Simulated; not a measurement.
# PIr2, PBEsol with spin-orbit coupling: a self-consistent calculation at fixed positions

Program: an electronic-structure code (development build), plane waves with its own PAW datasets. The cell is strained, with displaced atoms. It was generated, and needn't be a real material.

## Input

Lengths are in Å, energies in eV and positions fractional. Keys for the starting density, mixing and convergence are left out.

```yaml
crystal:
  lattice:
    - [-0.030038, 2.850792, 2.804631]
    - [2.846779, -0.007958, 2.782551]
    - [2.827917, 2.80985, 0.010904]
  atoms:
    - { symbol: P, position: [0.984654, 0.995293, 0.038969] }
    - { symbol: Ir, position: [0.193956, 0.276252, 0.245885], spin: 1, spin_axis: [0.70937, 0.70483, 0.00274] }
    - { symbol: Ir, position: [0.753744, 0.829948, 0.67896], spin: 1, spin_axis: [0.70937, 0.70483, 0.00274] }
kpoints:
  mp_grid: { grid: [6, 6, 6], shift: [0.5, 0.5, 0.5] }
magnetization:
  noncollinear: true
  spin_orbit: true
scf:
  occupations: { method: gaussian, width: 0.0114 }
hamiltonian:
  pseudopotentials: { kind: paw_fr }
  xc: pbesol
basis:
  ecutwfc: 420
```

## Result

- Free energy: -24400.4291 eV per cell, -8133.4764 eV per atom (its zero depends on the PAW datasets)
- Energy extrapolated to zero smearing: -24400.4291 eV per cell
- Valence electrons: 39
- k-points at the start of the run: 216
- Spin: spinor wavefunctions, with every site's spin moment under 0.01 μB

Electrons near each atom are the smooth valence density's integral over a sphere (radii in Å: P 1.39, Ir 1.40). The spheres may overlap, only waves up to 11 Å⁻¹ are summed, and the values aren't ionic charges.

| Atom | Electrons |
|---|---|
| P 1 | 5.85 |
| Ir 2 | 16.29 |
| Ir 3 | 16.39 |

Long-wave Fourier components of the smooth valence density, as its integral over the cell times exp(-iG·r), in electrons:

| h k l | d, Å | Re | Im |
|---|---|---|---|
| 1 0 0 | 3.297 | 6.06 | 0.87 |
| 0 1 0 | 3.263 | 5.42 | -1.12 |
| 1 1 1 | 3.251 | -1.15 | -0.47 |
| 0 0 1 | 3.234 | -2.47 | -1.55 |
| 0 1 1 | 2.852 | -17.2 | 1.44 |
| 1 0 1 | 2.834 | -15.7 | -7.62 |
| 1 1 0 | 2.788 | -15.5 | 3.14 |
| 1 -1 0 | 2.028 | 10.6 | 5.58 |
| 2 1 1 | 1.999 | 10.7 | 2.44 |
| 1 0 -1 | 1.998 | 10.6 | -0.65 |
| 1 1 2 | 1.993 | 10.9 | 3.23 |
| 1 2 1 | 1.990 | 10.6 | -2.83 |
| 0 1 -1 | 1.976 | 8.88 | -5.45 |
| 1 -1 -1 | 1.727 | -1.97 | -0.50 |

This state isn't known to be the ground state.
